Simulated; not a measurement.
# Br4Cu4Se4Hg4, r2SCAN: a self-consistent calculation at fixed positions

Program: an electronic-structure code (development build), plane waves with its own PAW datasets. The cell is strained, with displaced atoms. It was generated, and needn't be a real material.

## Input

Lengths are in Å, energies in eV and positions fractional. Keys for the starting density, mixing and convergence are left out.

```yaml
crystal:
  lattice:
    - [9.945992, -0.105118, -0.017896]
    - [-0.044434, 4.403735, -0.012341]
    - [-0.016238, -0.026491, 9.027892]
  atoms:
    - { symbol: Br, position: [0.260968, 0.977253, 0.455303] }
    - { symbol: Br, position: [0.700717, 0.962714, 0.534194] }
    - { symbol: Cu, position: [0.116659, 0.060873, 0.233252] }
    - { symbol: Cu, position: [0.400924, 0.92602, 0.21598] }
    - { symbol: Cu, position: [0.591209, 0.969654, 0.78695] }
    - { symbol: Cu, position: [0.915242, 0.981925, 0.809983] }
    - { symbol: Br, position: [0.261204, 0.994982, 0.007842] }
    - { symbol: Br, position: [0.738624, 0.048655, 0.983082] }
    - { symbol: Se, position: [0.00985, 0.529325, 0.78045] }
    - { symbol: Se, position: [0.477217, 0.47701, 0.759639] }
    - { symbol: Se, position: [0.508324, 0.4614, 0.247482] }
    - { symbol: Se, position: [0.993501, 0.488202, 0.243659] }
    - { symbol: Hg, position: [0.231309, 0.410265, 0.792816] }
    - { symbol: Hg, position: [0.765511, 0.541727, 0.245812] }
    - { symbol: Hg, position: [0.993885, 0.530195, 0.512921] }
    - { symbol: Hg, position: [0.480574, 0.557349, 0.495024] }
kpoints:
  mp_grid: { grid: [2, 4, 2], shift: [0.0, 0.0, 0.5] }
magnetization:
  spin_polarized: false
scf:
  occupations: { method: fermi_dirac, width: 0.0956 }
  lower_state_search: "off"
hamiltonian:
  pseudopotentials: { kind: paw }
  xc: r2scan
basis:
  ecutwfc: 500
```

## Result

- Free energy: -114923.3719 eV per cell, -7182.7107 eV per atom (its zero depends on the PAW datasets)
- Energy extrapolated to zero smearing: -114923.3716 eV per cell
- Valence electrons: 248
- k-points at the start of the run: 8
- Spin: not polarised

Electrons near each atom are the smooth valence density's integral over a sphere (radii in Å: Br 1.40, Cu 1.40, Se 1.40, Hg 1.40). The spheres may overlap, only waves up to 11 Å⁻¹ are summed, and the values aren't ionic charges.

| Atom | Electrons |
|---|---|
| Br 1 | 6.17 |
| Br 2 | 6.13 |
| Cu 3 | 18.47 |
| Cu 4 | 18.54 |
| Cu 5 | 18.55 |
| Cu 6 | 18.52 |
| Br 7 | 6.22 |
| Br 8 | 6.20 |
| Se 9 | 15.46 |
| Se 10 | 15.25 |
| Se 11 | 15.33 |
| Se 12 | 15.37 |
| Hg 13 | 18.80 |
| Hg 14 | 18.68 |
| Hg 15 | 18.65 |
| Hg 16 | 18.83 |

Long-wave Fourier components of the smooth valence density, as its integral over the cell times exp(-iG·r), in electrons:

| h k l | d, Å | Re | Im |
|---|---|---|---|
| 1 0 0 | 9.944 | -0.02 | -7.23 |
| 0 0 1 | 9.028 | -10.2 | -1.31 |
| 1 0 -1 | 6.697 | 9.07 | -3.30 |
| 1 0 1 | 6.672 | 0.17 | 1.75 |
| 2 0 0 | 4.972 | 57.4 | 2.76 |
| 0 0 2 | 4.514 | -90.6 | 20.4 |
| 0 1 0 | 4.403 | -29.3 | 7.36 |
| 2 0 -1 | 4.362 | -31.6 | -8.50 |
| 2 0 1 | 4.348 | -21.2 | 7.61 |
| 1 0 -2 | 4.116 | 1.60 | -3.46 |
| 1 0 2 | 4.105 | -6.02 | 10.2 |
| 1 -1 0 | 4.057 | 6.33 | 7.04 |
| 1 1 0 | 3.995 | -18.8 | -9.80 |
| 0 1 -1 | 3.966 | 31.9 | -13.1 |

This state isn't known to be the ground state.
